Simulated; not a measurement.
# Cu2O4H4, PBE: a self-consistent calculation at fixed positions

Program: an electronic-structure code (development build), plane waves with its own PAW datasets. The cell is a slab in vacuum. It was generated, and needn't be a real material.

## Input

Lengths are in Å, energies in eV and positions fractional. Keys for the starting density, mixing and convergence are left out.

```yaml
crystal:
  lattice:
    - [5.53579, 0.0, 0.0]
    - [0.738947, -2.882521, 0.0]
    - [0.0, 0.0, 13.054623]
  atoms:
    - { symbol: Cu, position: [0.638524, 0.176672, 0.03663] }
    - { symbol: Cu, position: [0.35738, 0.846501, 0.231484] }
    - { symbol: O, position: [0.873576, 0.581984, 0.029029] }
    - { symbol: O, position: [0.102022, 0.453246, 0.237181] }
    - { symbol: O, position: [0.393255, 0.795846, 0.056685] }
    - { symbol: O, position: [0.583732, 0.208969, 0.259698] }
    - { symbol: H, position: [0.968228, 0.540753, 0.372854] }
    - { symbol: H, position: [0.013258, 0.50887, 0.172206] }
    - { symbol: H, position: [0.207261, 0.891208, 0.057365] }
    - { symbol: H, position: [0.793081, 0.108947, 0.257585] }
kpoints:
  mp_grid: { grid: [4, 6, 1], shift: [0.0, 0.5, 0.0] }
magnetization:
  spin_polarized: false
scf:
  occupations: { method: fermi_dirac }
  lower_state_search: "off"
hamiltonian:
  pseudopotentials: { kind: paw }
  xc: pbe
basis:
  ecutwfc: 420
```

## Result

- Free energy: -15575.9168 eV per cell, -1557.5917 eV per atom (its zero depends on the PAW datasets)
- Energy extrapolated to zero smearing: -15575.8264 eV per cell
- Valence electrons: 66
- k-points at the start of the run: 12
- Spin: not polarised

Electrons near each atom are the smooth valence density's integral over a sphere (radii in Å: Cu 1.40, O 0.95, H 0.66). The spheres may overlap, only waves up to 11 Å⁻¹ are summed, and the values aren't ionic charges.

| Atom | Electrons |
|---|---|
| Cu 1 | 18.77 |
| Cu 2 | 18.85 |
| O 3 | 5.47 |
| O 4 | 5.77 |
| O 5 | 5.78 |
| O 6 | 5.67 |
| H 7 | 0.40 |
| H 8 | 1.03 |
| H 9 | 0.96 |
| H 10 | 0.72 |

Long-wave Fourier components of the smooth valence density, as its integral over the cell times exp(-iG·r), in electrons:

| h k l | d, Å | Re | Im |
|---|---|---|---|
| 0 0 1 | 13.055 | 32.4 | -40.5 |
| 0 0 2 | 6.527 | -3.66 | -18.1 |
| 1 0 0 | 5.362 | -20.6 | -0.18 |
| 1 0 1 | 4.960 | -21.9 | 23.1 |
| 1 0 -1 | 4.960 | -0.79 | -2.37 |
| 0 0 3 | 4.351 | 14.0 | 7.56 |
| 1 0 2 | 4.144 | 1.08 | 30.9 |
| 1 0 -2 | 4.144 | 0.50 | 16.5 |
| 1 0 3 | 3.379 | 12.3 | 13.8 |
| 1 0 -3 | 3.379 | -22.1 | 17.2 |
| 0 0 4 | 3.264 | 35.2 | -12.7 |
| 0 1 0 | 2.882 | 8.56 | 0.01 |
| 1 1 0 | 2.851 | 4.00 | -0.10 |
| 0 1 1 | 2.815 | 9.46 | -10.4 |

This state isn't known to be the ground state.
